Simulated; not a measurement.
# Cr3N, LDA with spin-orbit coupling: a self-consistent calculation at fixed positions

Program: an electronic-structure code (development build), plane waves with its own PAW datasets. The cell is a known structure type with other elements put in, at an estimated volume. It was generated, and needn't be a real material.

## Input

Lengths are in Å, energies in eV and positions fractional. Keys for the starting density, mixing and convergence are left out.

```yaml
crystal:
  lattice:
    - [3.745265, 0.0, 0.0]
    - [0.0, 3.745265, 0.0]
    - [0.0, 0.0, 3.745265]
  atoms:
    - { symbol: Cr, position: [0.5, 0.0, 0.0], spin: 1.88, spin_axis: [-0.97611, 0.08204, 0.20121] }
    - { symbol: Cr, position: [0.0, 0.5, 0.0], spin: 1.88, spin_axis: [-0.57278, 0.03463, 0.81898] }
    - { symbol: Cr, position: [0.0, 0.0, 0.5], spin: 1.88, spin_axis: [-0.65192, 0.03061, 0.75767] }
    - { symbol: "N", position: [0.0, 0.0, 0.0] }
kpoints:
  mp_grid: { grid: [5, 5, 5], shift: [0.0, 0.0, 0.0] }
magnetization:
  noncollinear: true
  spin_orbit: true
scf:
  occupations: { method: gaussian, width: 0.1734 }
hamiltonian:
  pseudopotentials: { kind: paw_fr }
  xc: lda
basis:
  ecutwfc: 420
```

## Result

The moments were held by a constraint that the input above leaves out: spin_locking {"lock_directions": true}.

- Free energy: -10341.6809 eV per cell, -2585.4202 eV per atom (its zero depends on the PAW datasets)
- Energy extrapolated to zero smearing: -10341.6254 eV per cell
- Valence electrons: 47
- k-points at the start of the run: 63
- Spin: spinor wavefunctions
- Total spin moment of the cell: about (-0.5, 0.0, 0.4) μB

Electrons near each atom are the smooth valence density's integral over a sphere (radii in Å: Cr 1.40, N 1.02). The spheres may overlap, only waves up to 11 Å⁻¹ are summed, and the values aren't ionic charges. The spin moments are the program's own, under a smooth weight round each atom that overlaps its neighbours', so an atom can show some of a neighbour's spin and they needn't add up to the total.

| Atom | Electrons | Spin moment (x, y, z), μB |
|---|---|---|
| Cr 1 | 14.09 | -0.19, 0.02, 0.04 |
| Cr 2 | 14.09 | -0.11, 0.01, 0.16 |
| Cr 3 | 14.09 | -0.13, 0.01, 0.14 |
| N 4 | 5.46 | -0.06, 0.00, 0.04 |

Long-wave Fourier components of the smooth valence density, as its integral over the cell times exp(-iG·r), in electrons:

| h k l | d, Å | Re | Im |
|---|---|---|---|
| 0 0 1 | 3.745 | 14.4 | 0.00 |
| 0 1 0 | 3.745 | 14.4 | 0.00 |
| 1 0 0 | 3.745 | 14.4 | 0.00 |
| 0 1 1 | 2.648 | -5.50 | 0.00 |
| 0 1 -1 | 2.648 | -5.50 | 0.00 |
| 1 0 1 | 2.648 | -5.50 | 0.00 |
| 1 0 -1 | 2.648 | -5.50 | 0.00 |
| 1 1 0 | 2.648 | -5.50 | 0.00 |
| 1 -1 0 | 2.648 | -5.50 | 0.00 |
| 1 1 1 | 2.162 | -19.1 | 0.00 |
| 1 1 -1 | 2.162 | -19.1 | 0.00 |
| 1 -1 1 | 2.162 | -19.1 | 0.00 |
| 1 -1 -1 | 2.162 | -19.1 | 0.00 |
| 0 0 2 | 1.873 | 20.2 | 0.00 |
